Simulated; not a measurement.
# DyBaFe2O5, PBE +U: a self-consistent calculation at fixed positions

Program: an electronic-structure code (development build), plane waves with its own PAW datasets. The cell is a known structure type with other elements put in, at an estimated volume. It was generated, and needn't be a real material.

## Input

Lengths are in Å, energies in eV and positions fractional. Keys for the starting density, mixing and convergence are left out.

```yaml
crystal:
  lattice:
    - [3.99056919, 0.0, 0.0]
    - [0.0, 3.9761002, 0.0]
    - [0.0, 0.0, 7.67295607]
  atoms:
    - { symbol: Dy, position: [0.0, 0.0, 0.5] }
    - { symbol: Ba, position: [0.0, 0.0, 0.0] }
    - { symbol: Fe, position: [0.5, 0.5, 0.26421] }
    - { symbol: Fe, position: [0.5, 0.5, 0.73579] }
    - { symbol: O, position: [0.5, 0.5, 0.0] }
    - { symbol: O, position: [0.5, 0.0, 0.3143] }
    - { symbol: O, position: [0.5, 0.0, 0.6857] }
    - { symbol: O, position: [0.0, 0.5, 0.3129] }
    - { symbol: O, position: [0.0, 0.5, 0.6871] }
kpoints:
  mp_grid: { grid: [5, 5, 3], shift: [0.5, 0.0, 0.5] }
magnetization:
  spin_polarized: true
scf:
  occupations: { method: fermi_dirac }
hamiltonian:
  pseudopotentials: { kind: paw }
  xc: pbe
  hubbard:
    projectors: all-electron-ortho-atomic
    sites: [{ species: Dy, l: f, u_eff: 3.42 }]
basis:
  ecutwfc: 420
```

## Result

- Free energy: -28359.4941 eV per cell, -3151.0549 eV per atom (its zero depends on the PAW datasets)
- Energy extrapolated to zero smearing: -28359.3755 eV per cell
- Valence electrons: 92
- k-points at the start of the run: 38 (the crystal's symmetry wasn't imposed)
- Spin: collinear
- Total spin moment of the cell: about 5.0 μB

Electrons near each atom are the smooth valence density's integral over a sphere (radii in Å: Dy 1.40, Ba 1.40, Fe 1.40, O 0.95). The spheres may overlap, only waves up to 11 Å⁻¹ are summed, and the values aren't ionic charges. The spin moments are the program's own, from other spheres that don't overlap.

| Atom | Electrons | Spin moment, μB |
|---|---|---|
| Dy 1 | 17.69 | 4.91 |
| Ba 2 | 7.36 | 0.00 |
| Fe 3 | 15.77 | -3.15 |
| Fe 4 | 15.77 | 3.15 |
| O 5 | 5.63 | 0.00 |
| O 6 | 5.67 | -0.14 |
| O 7 | 5.67 | 0.15 |
| O 8 | 5.67 | -0.14 |
| O 9 | 5.67 | 0.14 |

Eigenvalues of the Hubbard occupation matrices (spin up; spin down):

- Dy 1 4f: 1.00 1.00 1.00 1.00 1.00 1.00 1.00; 0.01 0.01 0.01 0.02 0.05 1.00 1.00

Long-wave Fourier components of the smooth valence density, as its integral over the cell times exp(-iG·r), in electrons:

| h k l | d, Å | Re | Im |
|---|---|---|---|
| 0 0 1 | 7.673 | -15.9 | 0.00 |
| 1 0 0 | 3.991 | -10.9 | 0.00 |
| 0 1 0 | 3.976 | -10.9 | 0.00 |
| 0 0 2 | 3.837 | -14.5 | 0.00 |
| 1 0 1 | 3.540 | -12.2 | 0.00 |
| 1 0 -1 | 3.540 | -12.2 | 0.00 |
| 0 1 1 | 3.530 | -12.3 | 0.00 |
| 0 1 -1 | 3.530 | -12.3 | 0.00 |
| 1 1 0 | 2.817 | 23.7 | 0.00 |
| 1 -1 0 | 2.817 | 23.7 | 0.00 |
| 1 0 2 | 2.766 | 31.5 | 0.00 |
| 1 0 -2 | 2.766 | 31.5 | 0.00 |
| 0 1 2 | 2.761 | 31.7 | 0.00 |
| 0 1 -2 | 2.761 | 31.7 | 0.00 |

This state isn't known to be the ground state. An open f shell has many self-consistent states, and a run often ends in a higher one.
